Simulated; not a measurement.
# Sb2Se6, a composed functional: a self-consistent calculation at fixed positions

Program: an electronic-structure code (development build), plane waves with its own PAW datasets. The cell is a crystal's, with a point defect. It was generated, and needn't be a real material.

## Input

Lengths are in Å, energies in eV and positions fractional. Keys for the starting density, mixing and convergence are left out.

```yaml
crystal:
  lattice:
    - [6.27272, -0.030115, 0.106714]
    - [-0.024384, 5.337542, 0.054289]
    - [0.093353, 0.058654, 5.524647]
  atoms:
    - { symbol: Sb, position: [0.259499, 0.020897, 0.830595] }
    - { symbol: Se, position: [0.753406, 0.992351, 0.811438] }
    - { symbol: Se, position: [0.732122, 0.507179, 0.158076] }
    - { symbol: Se, position: [0.252385, 0.489006, 0.164371] }
    - { symbol: Sb, position: [0.003189, 0.00849, 0.322064] }
    - { symbol: Se, position: [0.495536, 0.522975, 0.677426] }
    - { symbol: Se, position: [0.006189, 0.500764, 0.684641] }
    - { symbol: Se, position: [0.500511, 0.007603, 0.323887] }
kpoints:
  mp_grid: { grid: [3, 4, 3], shift: [0.0, 0.0, 0.0] }
magnetization:
  spin_polarized: false
scf:
  occupations: { method: tetrahedron }
  lower_state_search: "off"
hamiltonian:
  pseudopotentials: { kind: paw }
  xc: { exchange: r2scan, correlation: pbe }
total_charge: -1
basis:
  ecutwfc: 500
```

## Result

- Free energy: -45847.3443 eV per cell, -5730.9180 eV per atom (its zero depends on the PAW datasets)
- Valence electrons: 127
- k-points at the start of the run: 19
- Spin: not polarised

Electrons near each atom are the smooth valence density's integral over a sphere (radii in Å: Sb 1.40, Se 1.40). The spheres may overlap, only waves up to 11 Å⁻¹ are summed, and the values aren't ionic charges.

| Atom | Electrons |
|---|---|
| Sb 1 | 12.86 |
| Se 2 | 14.90 |
| Se 3 | 14.77 |
| Se 4 | 14.86 |
| Sb 5 | 12.84 |
| Se 6 | 14.80 |
| Se 7 | 14.84 |
| Se 8 | 14.91 |

Long-wave Fourier components of the smooth valence density, as its integral over the cell times exp(-iG·r), in electrons:

| h k l | d, Å | Re | Im |
|---|---|---|---|
| 1 0 0 | 6.270 | -3.89 | 0.37 |
| 0 0 1 | 5.521 | 2.65 | 1.81 |
| 0 1 0 | 5.337 | -3.39 | -0.52 |
| 1 0 1 | 4.215 | -1.69 | 3.39 |
| 1 -1 0 | 4.084 | 2.56 | 4.49 |
| 1 0 -1 | 4.075 | 2.58 | -2.61 |
| 1 1 0 | 4.044 | -4.29 | 1.12 |
| 0 1 1 | 3.878 | -5.49 | -2.19 |
| 0 1 -1 | 3.797 | -0.84 | 0.43 |
| 1 1 1 | 3.323 | -1.97 | -0.51 |
| 1 -1 1 | 3.293 | -1.66 | -1.05 |
| 1 -1 -1 | 3.274 | 7.16 | -1.89 |
| 1 1 -1 | 3.205 | 1.47 | 0.26 |
| 2 0 0 | 3.135 | 0.29 | -1.26 |

This state isn't known to be the ground state.
